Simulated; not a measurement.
# O6Gd2Co2, a composed functional: a self-consistent calculation at fixed positions

Program: an electronic-structure code (development build), plane waves with its own PAW datasets. The cell is a known structure type with other elements put in, at an estimated volume. It was generated, and needn't be a real material.

## Input

Lengths are in Å, energies in eV and positions fractional. Keys for the starting density, mixing and convergence are left out.

```yaml
crystal:
  lattice:
    - [2.558241, 2.661719, 3.739275]
    - [5.254341, 0.0, 0.0]
    - [-2.558241, 2.661719, -3.739275]
  atoms:
    - { symbol: O, position: [0.6932, 0.25, 0.6932] }
    - { symbol: O, position: [0.3068, 0.75, 0.3068] }
    - { symbol: Gd, position: [0.25019, 0.25, 0.25019] }
    - { symbol: Gd, position: [0.74981, 0.75, 0.74981] }
    - { symbol: O, position: [0.2625, 0.7948, 0.8039] }
    - { symbol: O, position: [0.8039, 0.7052, 0.2625] }
    - { symbol: O, position: [0.7375, 0.2052, 0.1961] }
    - { symbol: O, position: [0.1961, 0.2948, 0.7375] }
    - { symbol: Co, position: [0.5, 0.5, 0.0] }
    - { symbol: Co, position: [0.0, 0.0, 0.5] }
kpoints:
  mp_grid: { grid: [4, 4, 4], shift: [0.5, 0.5, 0.5] }
magnetization:
  spin_polarized: false
scf:
  occupations: { method: gaussian, width: 0.0642 }
  lower_state_search: "off"
hamiltonian:
  pseudopotentials: { kind: paw }
  xc: { exchange: pbe, correlation: pbe }
basis:
  ecutwfc: 420
```

## Result

- Free energy: -32312.2368 eV per cell, -3231.2237 eV per atom (its zero depends on the PAW datasets)
- Energy extrapolated to zero smearing: -32312.1843 eV per cell
- Valence electrons: 106
- k-points at the start of the run: 20
- Spin: not polarised

Electrons near each atom are the smooth valence density's integral over a sphere (radii in Å: O 0.95, Gd 1.40, Co 1.39). The spheres may overlap, only waves up to 11 Å⁻¹ are summed, and the values aren't ionic charges.

| Atom | Electrons |
|---|---|
| O 1 | 5.71 |
| O 2 | 5.71 |
| Gd 3 | 15.80 |
| Gd 4 | 15.80 |
| O 5 | 5.71 |
| O 6 | 5.71 |
| O 7 | 5.71 |
| O 8 | 5.71 |
| Co 9 | 18.15 |
| Co 10 | 18.15 |

Long-wave Fourier components of the smooth valence density, as its integral over the cell times exp(-iG·r), in electrons:

| h k l | d, Å | Re | Im |
|---|---|---|---|
| 0 0 1 | 4.337 | -1.05 | 0.00 |
| 1 0 0 | 4.337 | -1.05 | 0.00 |
| 1 0 -1 | 3.739 | -12.0 | 0.00 |
| 0 1 -1 | 3.739 | -11.4 | 0.00 |
| 1 1 0 | 3.739 | 11.4 | 0.00 |
| 1 0 1 | 2.662 | -33.3 | 0.00 |
| 0 1 1 | 2.662 | -33.1 | 0.00 |
| 1 -1 0 | 2.662 | 33.1 | 0.00 |
| 1 1 -2 | 2.627 | 34.4 | 0.00 |
| 2 1 -1 | 2.627 | -34.4 | 0.00 |
| 1 2 -1 | 2.627 | -34.3 | 0.00 |
| 1 1 1 | 2.268 | 0.94 | 0.00 |
| 1 -1 1 | 2.268 | -0.94 | 0.00 |
| 0 1 -2 | 2.258 | 10.4 | 0.00 |

This state isn't known to be the ground state.
